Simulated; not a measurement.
# NaSn, r2SCAN: a self-consistent calculation at fixed positions

Program: an electronic-structure code (development build), plane waves with its own PAW datasets. The system is an isolated atom, molecule or cluster in a periodic box.

## Input

Lengths are in Å, energies in eV and positions fractional. Keys for the starting density, mixing and convergence are left out.

```yaml
crystal:
  lattice:
    - [11.507887, 0.0, 0.0]
    - [0.0, 11.507887, 0.0]
    - [0.0, 0.0, 11.507887]
  atoms:
    - { symbol: Na, position: [0.5, 0.5, 0.381588397], spin: 0.5 }
    - { symbol: Sn, position: [0.5, 0.5, 0.618411603], spin: 0.5 }
kpoints:
  mp_grid: { grid: [1, 1, 1], shift: [0.0, 0.0, 0.0] }
magnetization:
  spin_polarized: true
scf:
  occupations: { method: gaussian, width: 0.0232 }
hamiltonian:
  pseudopotentials: { kind: paw }
  xc: r2scan
basis:
  ecutwfc: 500
```

## Result

- Free energy: -7524.2698 eV per cell, -3762.1349 eV per atom (its zero depends on the PAW datasets)
- Energy extrapolated to zero smearing: -7524.2698 eV per cell
- Valence electrons: 23
- k-points at the start of the run: 1
- Spin: collinear
- Total spin moment of the cell: about 3.0 μB

Electrons near each atom are the smooth valence density's integral over a sphere (radii in Å: Na 1.40, Sn 1.40). The spheres may overlap, only waves up to 11 Å⁻¹ are summed, and the values aren't ionic charges. The spin moments are the program's own, from other spheres that don't overlap.

| Atom | Electrons | Spin moment, μB |
|---|---|---|
| Na 1 | 8.20 | 0.10 |
| Sn 2 | 12.09 | 0.60 |

Long-wave Fourier components of the smooth valence density, as its integral over the cell times exp(-iG·r), in electrons:

| h k l | d, Å | Re | Im |
|---|---|---|---|
| 0 0 1 | 11.508 | -16.4 | 3.74 |
| 0 1 0 | 11.508 | -22.0 | 0.00 |
| 1 0 0 | 11.508 | -22.0 | 0.00 |
| 0 1 1 | 8.137 | 15.7 | -3.37 |
| 0 1 -1 | 8.137 | 15.7 | 3.37 |
| 1 0 1 | 8.137 | 15.7 | -3.37 |
| 1 0 -1 | 8.137 | 15.7 | 3.37 |
| 1 1 0 | 8.137 | 21.1 | 0.00 |
| 1 -1 0 | 8.137 | 21.1 | 0.00 |
| 1 1 1 | 6.644 | -15.1 | 3.05 |
| 1 1 -1 | 6.644 | -15.1 | -3.05 |
| 1 -1 1 | 6.644 | -15.1 | 3.05 |
| 1 -1 -1 | 6.644 | -15.1 | -3.05 |
| 0 0 2 | 5.754 | 2.02 | -4.10 |

This state isn't known to be the ground state.
